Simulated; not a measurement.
# Ca2H2Br2O6Ge2Au2, PBEsol: a self-consistent calculation at fixed positions

Program: an electronic-structure code (development build), plane waves with its own PAW datasets. The cell is a stack of two films. It was generated, and needn't be a real material.

## Input

Lengths are in Å, energies in eV and positions fractional. Keys for the starting density, mixing and convergence are left out.

```yaml
crystal:
  lattice:
    - [8.49002, 0.002535, 0.026287]
    - [-0.001343, -4.526786, 0.002989]
    - [0.022592, -0.004848, 7.331786]
  atoms:
    - { symbol: Ca, position: [0.774815, 0.999266, 0.109216] }
    - { symbol: Ca, position: [0.490493, 0.530131, 0.332309] }
    - { symbol: H, position: [0.628556, 0.509029, 0.10167] }
    - { symbol: H, position: [0.631894, 0.007901, 0.330362] }
    - { symbol: Br, position: [0.297509, 0.004745, 0.112631] }
    - { symbol: Br, position: [0.944759, 0.503829, 0.336827] }
    - { symbol: O, position: [0.193864, 0.405337, 0.591283] }
    - { symbol: O, position: [0.678416, 0.668233, 0.587662] }
    - { symbol: O, position: [0.014843, 0.817143, 0.837873] }
    - { symbol: O, position: [0.854587, 0.262491, 0.851819] }
    - { symbol: O, position: [0.353471, 0.823768, 0.842821] }
    - { symbol: O, position: [0.521602, 0.248333, 0.842343] }
    - { symbol: Ge, position: [0.187159, 0.63606, 0.846971] }
    - { symbol: Ge, position: [0.690827, 0.476613, 0.84591] }
    - { symbol: Au, position: [0.940504, 0.043737, 0.595204] }
    - { symbol: Au, position: [0.442816, 0.017472, 0.583977] }
kpoints:
  mp_grid: { grid: [2, 4, 3], shift: [0.0, 0.0, 0.0] }
magnetization:
  spin_polarized: false
scf:
  occupations: { method: fermi_dirac }
  lower_state_search: "off"
hamiltonian:
  pseudopotentials: { kind: paw }
  xc: pbesol
basis:
  ecutwfc: 420
```

## Result

- Free energy: -46968.4109 eV per cell, -2935.5257 eV per atom (its zero depends on the PAW datasets)
- Energy extrapolated to zero smearing: -46968.2818 eV per cell
- Valence electrons: 138
- k-points at the start of the run: 14
- Spin: not polarised

Electrons near each atom are the smooth valence density's integral over a sphere (radii in Å: Ca 1.40, H 0.66, Br 1.40, O 0.95, Ge 1.40, Au 1.40). The spheres may overlap, only waves up to 11 Å⁻¹ are summed, and the values aren't ionic charges.

| Atom | Electrons |
|---|---|
| Ca 1 | 8.46 |
| Ca 2 | 8.40 |
| H 3 | 0.63 |
| H 4 | 0.61 |
| Br 5 | 6.00 |
| Br 6 | 5.97 |
| O 7 | 5.32 |
| O 8 | 5.40 |
| O 9 | 5.68 |
| O 10 | 5.70 |
| O 11 | 5.69 |
| O 12 | 5.60 |
| Ge 13 | 14.33 |
| Ge 14 | 14.03 |
| Au 15 | 17.56 |
| Au 16 | 17.60 |

Long-wave Fourier components of the smooth valence density, as its integral over the cell times exp(-iG·r), in electrons:

| h k l | d, Å | Re | Im |
|---|---|---|---|
| 1 0 0 | 8.490 | -5.09 | 6.29 |
| 0 0 1 | 7.332 | -7.65 | 41.3 |
| 1 0 1 | 5.566 | 5.55 | 6.75 |
| 1 0 -1 | 5.532 | -1.13 | -2.40 |
| 0 1 0 | 4.527 | 8.07 | 3.02 |
| 2 0 0 | 4.245 | 6.05 | 10.9 |
| 1 -1 0 | 3.995 | -8.80 | -3.77 |
| 1 1 0 | 3.994 | 15.1 | -0.97 |
| 0 1 1 | 3.854 | -14.3 | 6.83 |
| 0 1 -1 | 3.849 | -11.5 | 3.35 |
| 2 0 1 | 3.683 | -23.6 | -13.4 |
| 0 0 2 | 3.666 | -2.33 | 3.53 |
| 2 0 -1 | 3.664 | -32.1 | -10.7 |
| 1 1 1 | 3.513 | 15.5 | 16.4 |

This state isn't known to be the ground state.
